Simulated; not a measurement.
# Ca2BrP, ωPBEh: a self-consistent calculation at fixed positions

Program: an electronic-structure code (development build), plane waves with its own PAW datasets. The cell is a known structure type with other elements put in, at an estimated volume. It was generated, and needn't be a real material.

## Input

Lengths are in Å, energies in eV and positions fractional. Keys for the starting density, mixing and convergence are left out.

```yaml
crystal:
  lattice:
    - [4.155264, 0.0, 0.0]
    - [-2.077632, 3.598565, 0.0]
    - [-2.077632, 1.199522, 7.131118]
  atoms:
    - { symbol: Ca, position: [0.2297, 0.7703, 0.6891] }
    - { symbol: Ca, position: [0.7703, 0.2297, 0.3109] }
    - { symbol: Br, position: [0.0, 0.0, 0.0] }
    - { symbol: P, position: [0.5, 0.5, 0.5] }
kpoints:
  mp_grid: { grid: [3, 3, 2], shift: [0, 0, 0] }
magnetization:
  spin_polarized: false
scf:
  occupations: { method: fermi_dirac, width: 0.0155 }
hamiltonian:
  pseudopotentials: { kind: paw }
  xc: wpbeh
basis:
  ecutwfc: 420
```

## Result

The hybrid ran on the mesh above. Its free energy and density were then corrected to a 5×5×3 mesh, by adding the change that a PBE run showed between the two meshes.

- Free energy: -7184.8621 eV per cell, -1796.2155 eV per atom (its zero depends on the PAW datasets)
- Valence electrons: 32
- k-points at the start of the run: 8
- Spin: not polarised

Electrons near each atom are the smooth valence density's integral over a sphere (radii in Å: Ca 1.40, Br 1.40, P 1.39). The spheres may overlap, only waves up to 11 Å⁻¹ are summed, and the values aren't ionic charges.

| Atom | Electrons |
|---|---|
| Ca 1 | 8.47 |
| Ca 2 | 8.47 |
| Br 3 | 6.11 |
| P 4 | 4.71 |

Long-wave Fourier components of the smooth valence density, as the integral over the cell of the density times exp(-iG·r), in electrons:

| h k l | d, Å | Re | Im |
|---|---|---|---|
| 0 0 1 | 7.131 | -4.95 | 0.00 |
| 0 0 2 | 3.566 | -2.68 | 0.00 |
| 0 1 0 | 3.549 | 2.73 | 0.00 |
| 1 0 0 | 3.549 | 2.73 | 0.00 |
| 1 -1 -1 | 3.549 | 2.73 | 0.00 |
| 1 0 -1 | 3.411 | -5.90 | 0.00 |
| 0 1 1 | 3.411 | -5.90 | 0.00 |
| 1 -1 0 | 3.411 | -5.90 | 0.00 |
| 0 1 -1 | 2.986 | 14.4 | 0.00 |
| 1 0 1 | 2.986 | 14.4 | 0.00 |
| 1 -1 -2 | 2.986 | 14.4 | 0.00 |
| 1 0 -2 | 2.754 | 7.19 | 0.00 |
| 0 1 2 | 2.754 | 7.19 | 0.00 |
| 1 -1 1 | 2.754 | 7.19 | 0.00 |

This state isn't known to be the ground state.
